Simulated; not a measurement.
# K4C2Br2F12, PBE: a self-consistent calculation at fixed positions

Program: an electronic-structure code (development build), plane waves with its own PAW datasets. The cell is a slab in vacuum. It was generated, and needn't be a real material.

## Input

Lengths are in Å, energies in eV and positions fractional. Keys for the starting density, mixing and convergence are left out.

```yaml
crystal:
  lattice:
    - [5.718931, 0.0, 0.0]
    - [2.96306, 5.00818, 0.0]
    - [0.0, 0.0, 23.26983108]
  atoms:
    - { symbol: K, position: [0.535241, 0.555143, 0.47686594] }
    - { symbol: K, position: [0.862443, 0.872436, 0.66225203] }
    - { symbol: K, position: [0.870391, 0.870293, 0.37037064] }
    - { symbol: K, position: [0.169059, 0.227232, 0.57739895] }
    - { symbol: C, position: [0.52897, 0.561537, 0.32977065] }
    - { symbol: C, position: [0.838927, 0.890612, 0.52363106] }
    - { symbol: Br, position: [0.2107, 0.191402, 0.4219088] }
    - { symbol: Br, position: [0.530279, 0.543015, 0.61943668] }
    - { symbol: F, position: [0.505204, 0.032213, 0.4653623] }
    - { symbol: F, position: [0.814834, 0.440603, 0.66924381] }
    - { symbol: F, position: [0.338097, 0.403057, 0.37346504] }
    - { symbol: F, position: [0.685117, 0.707439, 0.57771676] }
    - { symbol: F, position: [0.885583, 0.379164, 0.3757159] }
    - { symbol: F, position: [0.212626, 0.733501, 0.57892883] }
    - { symbol: F, position: [0.043824, 0.066104, 0.47251467] }
    - { symbol: F, position: [0.371146, 0.394112, 0.67022935] }
    - { symbol: F, position: [0.026342, 0.505779, 0.47397016] }
    - { symbol: F, position: [0.328372, 0.894511, 0.66618997] }
    - { symbol: F, position: [0.341451, 0.90613, 0.37155312] }
    - { symbol: F, position: [0.669044, 0.255452, 0.5732311] }
kpoints:
  mp_grid: { grid: [4, 4, 1], shift: [0.5, 0.0, 0.0] }
magnetization:
  spin_polarized: false
scf:
  occupations: { method: fermi_dirac }
hamiltonian:
  pseudopotentials: { kind: paw }
  xc: pbe
basis:
  ecutwfc: 420
efield:
  axis: 3
  dipole_correction: true
```

## Result

- Free energy: -21897.2502 eV per cell, -1094.8625 eV per atom (its zero depends on the PAW datasets)
- Energy extrapolated to zero smearing: -21897.1145 eV per cell
- Valence electrons: 142
- k-points at the start of the run: 8
- Spin: not polarised

Electrons near each atom are the smooth valence density's integral over a sphere (radii in Å: K 1.40, C 1.06, Br 1.40, F 0.96). The spheres may overlap, only waves up to 11 Å⁻¹ are summed, and the values aren't ionic charges.

| Atom | Electrons |
|---|---|
| K 1 | 7.85 |
| K 2 | 7.85 |
| K 3 | 7.81 |
| K 4 | 7.85 |
| C 5 | 3.00 |
| C 6 | 3.05 |
| Br 7 | 7.45 |
| Br 8 | 7.53 |
| F 9 | 6.76 |
| F 10 | 6.72 |
| F 11 | 6.64 |
| F 12 | 6.72 |
| F 13 | 6.68 |
| F 14 | 6.73 |
| F 15 | 6.71 |
| F 16 | 6.68 |
| F 17 | 6.67 |
| F 18 | 6.66 |
| F 19 | 6.71 |
| F 20 | 6.75 |

Long-wave Fourier components of the smooth valence density, as its integral over the cell times exp(-iG·r), in electrons:

| h k l | d, Å | Re | Im |
|---|---|---|---|
| 0 0 1 | 23.270 | -108 | 11.7 |
| 0 0 2 | 11.635 | 34.2 | -9.16 |
| 0 0 3 | 7.757 | 24.7 | -4.70 |
| 0 0 4 | 5.817 | -34.9 | 13.2 |
| 1 1 0 | 5.010 | 1.61 | -10.6 |
| 0 1 0 | 5.008 | -6.76 | 1.16 |
| 1 0 0 | 4.922 | -3.97 | -3.27 |
| 1 1 1 | 4.898 | -0.34 | 13.6 |
| 1 1 -1 | 4.898 | 1.40 | 3.70 |
| 0 1 1 | 4.896 | -0.72 | -2.70 |
| 0 1 -1 | 4.896 | 7.40 | 3.87 |
| 1 0 1 | 4.816 | -2.46 | -0.37 |
| 1 0 -1 | 4.816 | 5.40 | 5.78 |
| 0 0 5 | 4.654 | 9.31 | -6.13 |

This state isn't known to be the ground state.
